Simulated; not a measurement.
# CNH5, PBEsol: a self-consistent calculation at fixed positions

Program: an electronic-structure code (development build), plane waves with its own PAW datasets. The system is an isolated atom, molecule or cluster in a periodic box.

## Input

Lengths are in Å, energies in eV and positions fractional. Keys for the starting density, mixing and convergence are left out.

```yaml
crystal:
  lattice:
    - [13.863445, 0.0, 0.0]
    - [0.0, 13.172002, 0.0]
    - [0.0, 0.0, 13.097261]
  atoms:
    - { symbol: C, position: [0.478992513, 0.489172772, 0.47110933] }
    - { symbol: "N", position: [0.533190655, 0.500018167, 0.563345115] }
    - { symbol: H, position: [0.403733915, 0.479383206, 0.494809797] }
    - { symbol: H, position: [0.483504089, 0.555895686, 0.429607619] }
    - { symbol: H, position: [0.501868323, 0.424927286, 0.427352183] }
    - { symbol: H, position: [0.552910076, 0.575072714, 0.572647817] }
    - { symbol: H, position: [0.596266085, 0.458857516, 0.55251034] }
kpoints:
  mp_grid: { grid: [1, 1, 1], shift: [0.0, 0.0, 0.0] }
magnetization:
  spin_polarized: false
scf:
  occupations: { method: fermi_dirac, width: 0.0112 }
  lower_state_search: "off"
hamiltonian:
  pseudopotentials: { kind: paw }
  xc: pbesol
basis:
  ecutwfc: 420
```

## Result

- Free energy: -704.2861 eV per cell, -100.6123 eV per atom (its zero depends on the PAW datasets)
- Energy extrapolated to zero smearing: -704.2861 eV per cell
- Valence electrons: 14
- k-points at the start of the run: 1
- Spin: not polarised

Electrons near each atom are the smooth valence density's integral over a sphere (radii in Å: C 1.06, N 1.02, H 0.66). The spheres may overlap, only waves up to 11 Å⁻¹ are summed, and the values aren't ionic charges.

| Atom | Electrons |
|---|---|
| C 1 | 4.85 |
| N 2 | 5.47 |
| H 3 | 0.87 |
| H 4 | 0.95 |
| H 5 | 0.90 |
| H 6 | 0.94 |
| H 7 | 0.93 |

Long-wave Fourier components of the smooth valence density, as its integral over the cell times exp(-iG·r), in electrons:

| h k l | d, Å | Re | Im |
|---|---|---|---|
| 1 0 0 | 13.863 | -13.2 | 0.66 |
| 0 1 0 | 13.172 | -13.4 | -0.35 |
| 0 0 1 | 13.097 | -12.8 | 1.15 |
| 1 1 0 | 9.549 | 12.5 | -0.31 |
| 1 -1 0 | 9.549 | 12.7 | -0.93 |
| 1 0 1 | 9.521 | 11.2 | -1.56 |
| 1 0 -1 | 9.521 | 12.9 | 0.51 |
| 0 1 1 | 9.287 | 12.1 | -0.80 |
| 0 1 -1 | 9.287 | 12.4 | 1.48 |
| 1 1 1 | 7.716 | -10.5 | 1.22 |
| 1 1 -1 | 7.716 | -12.4 | -0.82 |
| 1 -1 1 | 7.716 | -11.0 | 1.85 |
| 1 -1 -1 | 7.716 | -12.2 | -0.26 |
| 2 0 0 | 6.932 | 11.0 | -1.21 |

This state isn't known to be the ground state.
